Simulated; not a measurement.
# Mo2Ta2N2, PBE with spin-orbit coupling: a self-consistent calculation at fixed positions

Program: an electronic-structure code (development build), plane waves with its own PAW datasets. The cell matches entry 1525430 of the Crystallography Open Database, at 1.019 times its volume per atom.

## Input

Lengths are in Å, energies in eV and positions fractional. Keys for the starting density, mixing and convergence are left out.

```yaml
crystal:
  lattice:
    - [3.100602, 0.0, 0.0]
    - [0.0, 3.100602, 0.0]
    - [0.0, 0.0, 7.849626]
  atoms:
    - { symbol: Mo, position: [0.0, 0.5, 0.9], spin: 2, spin_axis: [0.0, 0.0, 1.0] }
    - { symbol: Mo, position: [0.5, 0.0, 0.1], spin: 2, spin_axis: [0.0, 0.0, 1.0] }
    - { symbol: Ta, position: [0.0, 0.5, 0.335] }
    - { symbol: Ta, position: [0.5, 0.0, 0.665] }
    - { symbol: "N", position: [0.0, 0.5, 0.617] }
    - { symbol: "N", position: [0.5, 0.0, 0.383] }
kpoints:
  mp_grid: { grid: [6, 6, 3], shift: [0.5, 0.5, 0.5] }
magnetization:
  noncollinear: true
  spin_orbit: true
scf:
  occupations: { method: fermi_dirac }
hamiltonian:
  pseudopotentials: { kind: paw_fr }
  xc: pbe
basis:
  ecutwfc: 420
```

## Result

- Free energy: -30596.4889 eV per cell, -5099.4148 eV per atom (its zero depends on the PAW datasets)
- Energy extrapolated to zero smearing: -30596.4549 eV per cell
- Valence electrons: 64
- k-points at the start of the run: 12
- Spin: spinor wavefunctions, with every site's spin moment under 0.01 μB

Electrons near each atom are the smooth valence density's integral over a sphere (radii in Å: Mo 1.40, Ta 1.40, N 1.02). The spheres may overlap, only waves up to 11 Å⁻¹ are summed, and the values aren't ionic charges.

| Atom | Electrons |
|---|---|
| Mo 1 | 12.93 |
| Mo 2 | 12.93 |
| Ta 3 | 11.47 |
| Ta 4 | 11.47 |
| N 5 | 5.06 |
| N 6 | 5.06 |

Long-wave Fourier components of the smooth valence density, as its integral over the cell times exp(-iG·r), in electrons:

| h k l | d, Å | Re | Im |
|---|---|---|---|
| 0 0 1 | 7.850 | 1.88 | 0.00 |
| 0 0 2 | 3.925 | -1.36 | 0.00 |
| 0 1 1 | 2.884 | 0.00 | -2.27 |
| 0 1 -1 | 2.884 | 0.00 | 2.27 |
| 1 0 1 | 2.884 | 0.00 | 2.27 |
| 1 0 -1 | 2.884 | 0.00 | -2.27 |
| 0 0 3 | 2.616 | 10.2 | 0.00 |
| 0 1 2 | 2.433 | 0.00 | -14.4 |
| 0 1 -2 | 2.433 | 0.00 | 14.4 |
| 1 0 2 | 2.433 | 0.00 | 14.4 |
| 1 0 -2 | 2.433 | 0.00 | -14.4 |
| 1 1 0 | 2.192 | -23.1 | 0.00 |
| 1 -1 0 | 2.192 | -23.1 | 0.00 |
| 1 1 1 | 2.112 | -0.34 | 0.00 |

This state isn't known to be the ground state.
